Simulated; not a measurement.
# Si2P6, PBE: a self-consistent calculation at fixed positions

Program: an electronic-structure code (development build), plane waves with its own PAW datasets. The cell is a known structure type with other elements put in, then strained and with its atoms displaced. It was generated, and needn't be a real material.

## Input

Lengths are in Å, energies in eV and positions fractional. Keys for the starting density, mixing and convergence are left out.

```yaml
crystal:
  lattice:
    - [3.473232, 2.044594, 3.235897]
    - [-3.498289, 1.992619, 3.294527]
    - [-0.05754, -4.018499, 3.253708]
  atoms:
    - { symbol: Si, position: [0.266483, 0.26435, 0.261914] }
    - { symbol: Si, position: [0.71762, 0.736274, 0.759083] }
    - { symbol: P, position: [0.774625, 0.276207, 0.778384] }
    - { symbol: P, position: [0.816295, 0.769089, 0.27127] }
    - { symbol: P, position: [0.262048, 0.794054, 0.804979] }
    - { symbol: P, position: [0.204096, 0.74506, 0.20235] }
    - { symbol: P, position: [0.749605, 0.17366, 0.162938] }
    - { symbol: P, position: [0.226754, 0.192449, 0.698354] }
kpoints:
  mp_grid: { grid: [4, 4, 4], shift: [0.5, 0.0, 0.5] }
magnetization:
  spin_polarized: false
scf:
  occupations: { method: gaussian, width: 0.0121 }
  lower_state_search: "off"
hamiltonian:
  pseudopotentials: { kind: paw }
  xc: pbe
basis:
  ecutwfc: 420
```

## Result

- Free energy: -5803.8677 eV per cell, -725.4835 eV per atom (its zero depends on the PAW datasets)
- Energy extrapolated to zero smearing: -5803.8675 eV per cell
- Valence electrons: 38
- k-points at the start of the run: 32
- Spin: not polarised

Electrons near each atom are the smooth valence density's integral over a sphere (radii in Å: Si 1.40, P 1.39). The spheres may overlap, only waves up to 11 Å⁻¹ are summed, and the values aren't ionic charges.

| Atom | Electrons |
|---|---|
| Si 1 | 3.28 |
| Si 2 | 3.27 |
| P 3 | 4.88 |
| P 4 | 5.02 |
| P 5 | 5.08 |
| P 6 | 5.12 |
| P 7 | 5.02 |
| P 8 | 4.85 |

Long-wave Fourier components of the smooth valence density, as its integral over the cell times exp(-iG·r), in electrons:

| h k l | d, Å | Re | Im |
|---|---|---|---|
| 0 1 0 | 5.151 | 3.10 | 0.49 |
| 1 0 0 | 5.132 | 2.41 | -0.18 |
| 0 0 1 | 5.128 | 3.04 | 0.25 |
| 0 1 1 | 3.834 | 2.52 | 0.48 |
| 1 1 0 | 3.808 | 1.85 | 0.24 |
| 1 0 1 | 3.760 | 1.13 | -0.42 |
| 1 0 -1 | 3.508 | -1.16 | 2.04 |
| 1 -1 0 | 3.485 | -1.43 | -1.06 |
| 0 1 -1 | 3.463 | -1.59 | 0.65 |
| 1 1 1 | 3.261 | 8.48 | 0.83 |
| 1 -1 -1 | 2.912 | -3.13 | 0.74 |
| 1 1 -1 | 2.887 | -1.56 | 0.09 |
| 1 -1 1 | 2.854 | -2.49 | -0.08 |
| 0 2 0 | 2.576 | -7.36 | -0.57 |

This state isn't known to be the ground state.
